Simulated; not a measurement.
# F2O2KFe, a composed functional: a self-consistent calculation at fixed positions

Program: an electronic-structure code (development build), plane waves with its own PAW datasets. The cell is a known structure type with other elements put in, at an estimated volume. It was generated, and needn't be a real material.

## Input

Lengths are in Å, energies in eV and positions fractional. Keys for the starting density, mixing and convergence are left out.

```yaml
crystal:
  lattice:
    - [1.2368245, -3.778474, 0.0]
    - [0.0, 2.09166263, -3.38105833]
    - [5.15318288, 3.778474, 0.0]
  atoms:
    - { symbol: F, position: [0.356, 0.644, 0.068] }
    - { symbol: F, position: [0.644, 0.356, 0.932] }
    - { symbol: O, position: [0.102, 0.898, 0.306] }
    - { symbol: O, position: [0.898, 0.102, 0.694] }
    - { symbol: K, position: [0.5, 0.5, 0.5] }
    - { symbol: Fe, position: [0.0, 0.0, 0.0], spin: 4.0 }
kpoints:
  mp_grid: { grid: [5, 5, 3], shift: [0, 0, 0] }
magnetization:
  spin_polarized: true
scf:
  occupations: { method: gaussian, width: 0.0525 }
hamiltonian:
  pseudopotentials: { kind: paw }
  xc:
    exchange: hjs_pbesol
    correlation: pbesol
    exx: { coeff: 0.286, omega: 0.24 }
basis:
  ecutwfc: 420
```

## Result

- Free energy: -8710.4834 eV per cell, -1451.7472 eV per atom (its zero depends on the PAW datasets)
- Energy extrapolated to zero smearing: -8710.4834 eV per cell
- Valence electrons: 51
- k-points at the start of the run: 24
- Spin: collinear
- Total spin moment of the cell: about 3.0 μB

Electrons near each atom are the smooth valence density's integral over a sphere (radii in Å: F 0.96, O 0.95, K 1.40, Fe 1.40). The spheres may overlap, only waves up to 11 Å⁻¹ are summed, and the values aren't ionic charges. The spin moments are the program's own, from other spheres that don't overlap.

| Atom | Electrons | Spin moment, μB |
|---|---|---|
| F 1 | 6.71 | 0.10 |
| F 2 | 6.71 | 0.10 |
| O 3 | 5.47 | -0.61 |
| O 4 | 5.47 | -0.61 |
| K 5 | 7.94 | -0.02 |
| Fe 6 | 15.49 | 3.91 |

Long-wave Fourier components of the smooth valence density, as its integral over the cell times exp(-iG·r), in electrons:

| h k l | d, Å | Re | Im |
|---|---|---|---|
| 0 0 1 | 5.963 | 14.9 | 0.00 |
| 0 1 0 | 3.381 | 6.45 | -0.09 |
| 1 0 0 | 3.381 | 6.45 | -0.09 |
| 1 -1 -1 | 3.381 | 6.45 | 0.00 |
| 0 1 1 | 3.213 | 16.8 | 0.17 |
| 1 -1 0 | 3.213 | 16.8 | 0.00 |
| 1 0 -1 | 3.213 | 16.8 | 0.17 |
| 0 0 2 | 2.982 | 16.6 | 0.00 |
| 0 1 -1 | 2.728 | -1.14 | -0.12 |
| 1 0 1 | 2.728 | -1.14 | -0.12 |
| 1 -1 -2 | 2.728 | -1.13 | 0.00 |
| 0 1 -2 | 2.052 | -4.16 | 0.14 |
| 1 -1 -3 | 2.052 | -4.16 | 0.00 |
| 1 0 2 | 2.052 | -4.16 | 0.14 |

This state isn't known to be the ground state.
